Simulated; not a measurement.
# Cu2Sc2O4, r2SCAN +U: a self-consistent calculation at fixed positions

Program: an electronic-structure code (development build), plane waves with its own PAW datasets. The cell matches entry 4000161 of the Crystallography Open Database, at 1.029 times its volume per atom.

## Input

Lengths are in Å, energies in eV and positions fractional. Keys for the starting density, mixing and convergence are left out.

```yaml
crystal:
  lattice:
    - [3.24765082, 0.0, 0.0]
    - [-1.62382541, 2.81254455, 0.0]
    - [0.0, 0.0, 11.51259057]
  atoms:
    - { symbol: Cu, position: [0.3333, 0.6667, 0.25] }
    - { symbol: Cu, position: [0.6666, 0.3333, 0.75] }
    - { symbol: Sc, position: [0.0, 0.0, 0.0] }
    - { symbol: Sc, position: [0.0, 0.0, 0.5] }
    - { symbol: O, position: [0.3333, 0.6667, 0.0895] }
    - { symbol: O, position: [0.6666, 0.3333, 0.5895] }
    - { symbol: O, position: [0.3333, 0.6667, 0.4105] }
    - { symbol: O, position: [0.6667, 0.3334, 0.9105] }
kpoints:
  mp_grid: { grid: [6, 6, 2], shift: [0.0, 0.0, 0.5] }
magnetization:
  spin_polarized: true
scf:
  occupations: { method: cold, width: 0.0212 }
hamiltonian:
  pseudopotentials: { kind: paw }
  xc: r2scan
  hubbard:
    projectors: all-electron-ortho-atomic
    sites: [{ species: Cu, l: d, u: 6.18, j: 0.44 }]
basis:
  ecutwfc: 500
```

## Result

- Free energy: -19826.8386 eV per cell, -2478.3548 eV per atom (its zero depends on the PAW datasets)
- Energy extrapolated to zero smearing: -19826.8386 eV per cell
- Valence electrons: 84
- k-points at the start of the run: 36
- Spin: collinear, with every site's spin moment under 0.01 μB

Electrons near each atom are the smooth valence density's integral over a sphere (radii in Å: Cu 1.40, Sc 1.40, O 0.95). The spheres may overlap, only waves up to 11 Å⁻¹ are summed, and the values aren't ionic charges.

| Atom | Electrons |
|---|---|
| Cu 1 | 18.94 |
| Cu 2 | 18.94 |
| Sc 3 | 9.82 |
| Sc 4 | 9.82 |
| O 5 | 5.79 |
| O 6 | 5.79 |
| O 7 | 5.79 |
| O 8 | 5.79 |

Long-wave Fourier components of the smooth valence density, as its integral over the cell times exp(-iG·r), in electrons:

| h k l | d, Å | Re | Im |
|---|---|---|---|
| 0 0 2 | 5.756 | -7.16 | 0.00 |
| 0 0 4 | 2.878 | 29.8 | 0.00 |
| 1 0 0 | 2.812 | -11.1 | -0.01 |
| 1 -1 0 | 2.812 | -11.1 | -0.01 |
| 0 1 0 | 2.812 | -11.0 | 0.00 |
| 1 0 1 | 2.732 | -32.0 | -0.01 |
| 1 0 -1 | 2.732 | 32.0 | 0.01 |
| 1 -1 1 | 2.732 | 32.0 | 0.01 |
| 1 -1 -1 | 2.732 | -32.0 | -0.01 |
| 0 1 1 | 2.732 | 32.0 | 0.00 |
| 0 1 -1 | 2.732 | -32.0 | 0.00 |
| 1 0 2 | 2.527 | 20.7 | 0.01 |
| 1 0 -2 | 2.527 | 20.7 | 0.00 |
| 1 -1 2 | 2.527 | 20.7 | 0.00 |

This state isn't known to be the ground state.
